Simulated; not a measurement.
# Pd3AgB2, LDA: a self-consistent calculation at fixed positions

Program: an electronic-structure code (development build), plane waves with its own PAW datasets. The cell is a crystal's, with a point defect. It was generated, and needn't be a real material.

## Input

Lengths are in Å, energies in eV and positions fractional. Keys for the starting density, mixing and convergence are left out.

```yaml
crystal:
  lattice:
    - [4.878434, 0.018023, 0.000653]
    - [0.019695, 5.350276, -0.000671]
    - [0.000433, -0.000407, 3.258414]
  atoms:
    - { symbol: Pd, position: [0.253421, 0.348659, 0.98374] }
    - { symbol: Pd, position: [0.743924, 0.648212, 0.961916] }
    - { symbol: Pd, position: [0.743005, 0.140572, 0.475986] }
    - { symbol: Ag, position: [0.240926, 0.844132, 0.524012] }
    - { symbol: B, position: [0.998368, 0.990359, 0.002086] }
    - { symbol: B, position: [0.523805, 0.50041, 0.481022] }
kpoints:
  mp_grid: { grid: [4, 4, 6], shift: [0.0, 0.5, 0.5] }
magnetization:
  spin_polarized: false
scf:
  occupations: { method: fermi_dirac }
  lower_state_search: "off"
hamiltonian:
  pseudopotentials: { kind: paw }
  xc: lda
basis:
  ecutwfc: 420
```

## Result

- Free energy: -28290.8785 eV per cell, -4715.1464 eV per atom (its zero depends on the PAW datasets)
- Energy extrapolated to zero smearing: -28290.8517 eV per cell
- Valence electrons: 79
- k-points at the start of the run: 48
- Spin: not polarised

Electrons near each atom are the smooth valence density's integral over a sphere (radii in Å: Pd 1.40, Ag 1.40, B 1.15). The spheres may overlap, only waves up to 11 Å⁻¹ are summed, and the values aren't ionic charges.

| Atom | Electrons |
|---|---|
| Pd 1 | 17.26 |
| Pd 2 | 17.42 |
| Pd 3 | 17.33 |
| Ag 4 | 18.26 |
| B 5 | 2.87 |
| B 6 | 2.91 |

Long-wave Fourier components of the smooth valence density, as its integral over the cell times exp(-iG·r), in electrons:

| h k l | d, Å | Re | Im |
|---|---|---|---|
| 0 1 0 | 5.350 | 0.74 | 1.61 |
| 1 0 0 | 4.878 | -0.63 | -0.60 |
| 1 1 0 | 3.618 | 4.46 | 1.08 |
| 1 -1 0 | 3.592 | 3.26 | -0.98 |
| 0 0 1 | 3.258 | -1.05 | 4.14 |
| 0 1 -1 | 2.783 | -19.7 | 0.45 |
| 0 1 1 | 2.783 | -27.6 | -3.78 |
| 1 0 1 | 2.710 | 3.18 | 0.69 |
| 1 0 -1 | 2.709 | -0.68 | 0.38 |
| 0 2 0 | 2.675 | -10.6 | 0.33 |
| 2 0 0 | 2.439 | -37.3 | -2.58 |
| 1 1 1 | 2.421 | -27.9 | -3.26 |
| 1 1 -1 | 2.421 | -33.1 | 1.41 |
| 1 -1 1 | 2.414 | 33.5 | 3.23 |

This state isn't known to be the ground state.
